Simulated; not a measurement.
# Ge2Ti2Y2, PBE with spin-orbit coupling: a self-consistent calculation at fixed positions

Program: an electronic-structure code (development build), plane waves with its own PAW datasets. The cell matches entry 1521602 of the Crystallography Open Database, at 1.038 times its volume per atom.

## Input

Lengths are in Å, energies in eV and positions fractional. Keys for the starting density, mixing and convergence are left out.

```yaml
crystal:
  lattice:
    - [0.0, 4.099653, 0.0]
    - [4.099653, 0.0, 0.0]
    - [2.049827, 2.049827, -7.724439]
  atoms:
    - { symbol: Ge, position: [0.136, 0.136, 0.728] }
    - { symbol: Ge, position: [0.864, 0.864, 0.272] }
    - { symbol: Ti, position: [0.5, 0.0, 0.0] }
    - { symbol: Ti, position: [0.0, 0.5, 0.0] }
    - { symbol: "Y", position: [0.333, 0.333, 0.334] }
    - { symbol: "Y", position: [0.667, 0.667, 0.666] }
kpoints:
  mp_grid: { grid: [5, 5, 3], shift: [0.5, 0.5, 0.5] }
magnetization:
  noncollinear: true
  spin_orbit: true
scf:
  occupations: { method: fermi_dirac }
hamiltonian:
  pseudopotentials: { kind: paw_fr }
  xc: pbe
basis:
  ecutwfc: 420
```

## Result

- Free energy: -21292.3463 eV per cell, -3548.7244 eV per atom (its zero depends on the PAW datasets)
- Energy extrapolated to zero smearing: -21292.2010 eV per cell
- Valence electrons: 74
- k-points at the start of the run: 24
- Spin: spinor wavefunctions, with every site's spin moment under 0.01 μB

Electrons near each atom are the smooth valence density's integral over a sphere (radii in Å: Ge 1.40, Ti 1.40, Y 1.40). The spheres may overlap, only waves up to 11 Å⁻¹ are summed, and the values aren't ionic charges.

| Atom | Electrons |
|---|---|
| Ge 1 | 13.08 |
| Ge 2 | 13.08 |
| Ti 3 | 10.78 |
| Ti 4 | 10.78 |
| Y 5 | 8.89 |
| Y 6 | 8.89 |

Long-wave Fourier components of the smooth valence density, as its integral over the cell times exp(-iG·r), in electrons:

| h k l | d, Å | Re | Im |
|---|---|---|---|
| 0 0 1 | 7.724 | 8.70 | 0.00 |
| 0 1 0 | 3.962 | 7.71 | 0.00 |
| 0 1 1 | 3.962 | 7.71 | 0.00 |
| 1 0 0 | 3.962 | 7.71 | 0.00 |
| 1 0 1 | 3.962 | 7.71 | 0.00 |
| 0 0 2 | 3.862 | -10.6 | 0.00 |
| 0 1 -1 | 3.207 | -5.72 | 0.00 |
| 1 0 -1 | 3.207 | -5.72 | 0.00 |
| 0 1 2 | 3.207 | -5.72 | 0.00 |
| 1 0 2 | 3.207 | -5.72 | 0.00 |
| 1 1 1 | 2.899 | 15.0 | 0.00 |
| 1 -1 0 | 2.899 | 15.0 | 0.00 |
| 1 1 0 | 2.714 | -20.4 | 0.00 |
| 1 1 2 | 2.714 | -20.4 | 0.00 |

A later search on this cell and these settings reached a state 6.9 meV per atom lower, so the state above isn't the ground state.
